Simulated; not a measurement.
# Pb3Y, PBE: a self-consistent calculation at fixed positions

Program: an electronic-structure code (development build), plane waves with its own PAW datasets. The cell is a known structure type with other elements put in, at an estimated volume. It was generated, and needn't be a real material.

## Input

Lengths are in Å, energies in eV and positions fractional. Keys for the starting density, mixing and convergence are left out.

```yaml
crystal:
  lattice:
    - [4.76408, 0.0, 0.0]
    - [0.0, 4.76408, 0.0]
    - [0.0, 0.0, 4.76408]
  atoms:
    - { symbol: Pb, position: [0.0, 0.5, 0.5] }
    - { symbol: Pb, position: [0.5, 0.0, 0.5] }
    - { symbol: Pb, position: [0.5, 0.5, 0.0] }
    - { symbol: "Y", position: [0.0, 0.0, 0.0] }
kpoints:
  mp_grid: { grid: [4, 4, 4], shift: [0.5, 0.5, 0.5] }
magnetization:
  spin_polarized: false
scf:
  occupations: { method: methfessel_paxton, width: 0.0429 }
  lower_state_search: "off"
hamiltonian:
  pseudopotentials: { kind: paw }
  xc: pbe
basis:
  ecutwfc: 420
```

## Result

- Free energy: -39568.9954 eV per cell, -9892.2488 eV per atom (its zero depends on the PAW datasets)
- Energy extrapolated to zero smearing: -39568.9954 eV per cell
- Valence electrons: 53
- k-points at the start of the run: 4
- Spin: not polarised

Electrons near each atom are the smooth valence density's integral over a sphere (radii in Å: Pb 1.40, Y 1.40). The spheres may overlap, only waves up to 11 Å⁻¹ are summed, and the values aren't ionic charges.

| Atom | Electrons |
|---|---|
| Pb 1 | 12.10 |
| Pb 2 | 12.10 |
| Pb 3 | 12.10 |
| Y 4 | 8.85 |

Long-wave Fourier components of the smooth valence density, as its integral over the cell times exp(-iG·r), in electrons:

| h k l | d, Å | Re | Im |
|---|---|---|---|
| 0 0 1 | 4.764 | -2.83 | 0.00 |
| 0 1 0 | 4.764 | -2.83 | 0.00 |
| 1 0 0 | 4.764 | -2.83 | 0.00 |
| 0 1 1 | 3.369 | -2.55 | 0.00 |
| 0 1 -1 | 3.369 | -2.55 | 0.00 |
| 1 0 1 | 3.369 | -2.55 | 0.00 |
| 1 0 -1 | 3.369 | -2.55 | 0.00 |
| 1 1 0 | 3.369 | -2.55 | 0.00 |
| 1 -1 0 | 3.369 | -2.55 | 0.00 |
| 1 1 1 | 2.751 | 25.0 | 0.00 |
| 1 1 -1 | 2.751 | 25.0 | 0.00 |
| 1 -1 1 | 2.751 | 25.0 | 0.00 |
| 1 -1 -1 | 2.751 | 25.0 | 0.00 |
| 0 0 2 | 2.382 | 20.7 | 0.00 |

This state isn't known to be the ground state.
